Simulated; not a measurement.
# KCoF3, HSE06: a self-consistent calculation at fixed positions

Program: an electronic-structure code (development build), plane waves with its own PAW datasets. The cell is a known structure type with other elements put in, then strained and with its atoms displaced. It was generated, and needn't be a real material.

## Input

Lengths are in Å, energies in eV and positions fractional. Keys for the starting density, mixing and convergence are left out.

```yaml
crystal:
  lattice:
    - [3.992111, -0.042717, -0.037552]
    - [-0.042717, 4.175539, -0.034027]
    - [-0.037552, -0.034027, 4.064253]
  atoms:
    - { symbol: K, position: [0.009524, 0.028703, 0.95602] }
    - { symbol: Co, position: [0.522567, 0.536713, 0.518623], spin: 3.0 }
    - { symbol: F, position: [0.508127, 0.533533, 0.007357] }
    - { symbol: F, position: [0.998021, 0.512206, 0.469626] }
    - { symbol: F, position: [0.453309, 0.952904, 0.530529] }
kpoints:
  mp_grid: { grid: [3, 3, 3], shift: [0, 0, 0] }
magnetization:
  spin_polarized: true
scf:
  occupations: { method: cold, width: 0.0813 }
hamiltonian:
  pseudopotentials: { kind: paw }
  xc: hse06
basis:
  ecutwfc: 420
```

## Result

The hybrid ran on the mesh above. Its free energy and density were then corrected to a 5×4×5 mesh, by adding the change that a PBE run showed between the two meshes.

- Free energy: -9091.4475 eV per cell, -1818.2895 eV per atom (its zero depends on the PAW datasets)
- Valence electrons: 47
- k-points at the start of the run: 14
- Spin: collinear
- Total spin moment of the cell: about 3.0 μB

Electrons near each atom are the smooth valence density's integral over a sphere (radii in Å: K 1.40, Co 1.39, F 0.96). The spheres may overlap, only waves up to 11 Å⁻¹ are summed, and the values aren't ionic charges. The spin moments are the program's own, from other spheres that don't overlap.

| Atom | Electrons | Spin moment, μB |
|---|---|---|
| K 1 | 7.84 | 0.00 |
| Co 2 | 16.89 | 2.47 |
| F 3 | 6.77 | 0.06 |
| F 4 | 6.78 | 0.06 |
| F 5 | 6.82 | 0.07 |

Long-wave Fourier components of the smooth valence density, as its integral over the cell times exp(-iG·r), in electrons:

| h k l | d, Å | Re | Im |
|---|---|---|---|
| 0 1 0 | 4.174 | -13.8 | 5.72 |
| 0 0 1 | 4.063 | -13.8 | 3.07 |
| 1 0 0 | 3.991 | -13.4 | 0.18 |
| 0 1 -1 | 2.937 | 11.7 | -6.72 |
| 1 -1 0 | 2.916 | 11.5 | 2.08 |
| 0 1 1 | 2.888 | 11.1 | -2.27 |
| 1 0 -1 | 2.874 | 10.8 | 1.62 |
| 1 1 0 | 2.855 | 11.3 | -9.66 |
| 1 0 1 | 2.821 | 11.1 | -2.10 |
| 1 -1 -1 | 2.371 | 7.15 | -1.47 |
| 1 -1 1 | 2.367 | 6.55 | 2.74 |
| 1 1 -1 | 2.364 | 5.38 | 2.00 |
| 1 1 1 | 2.309 | 7.51 | 6.20 |
| 0 2 0 | 2.087 | 23.4 | -5.55 |

This state isn't known to be the ground state. A hybrid can settle in a wrong state on a partly filled d or f shell, so these values are doubtful.
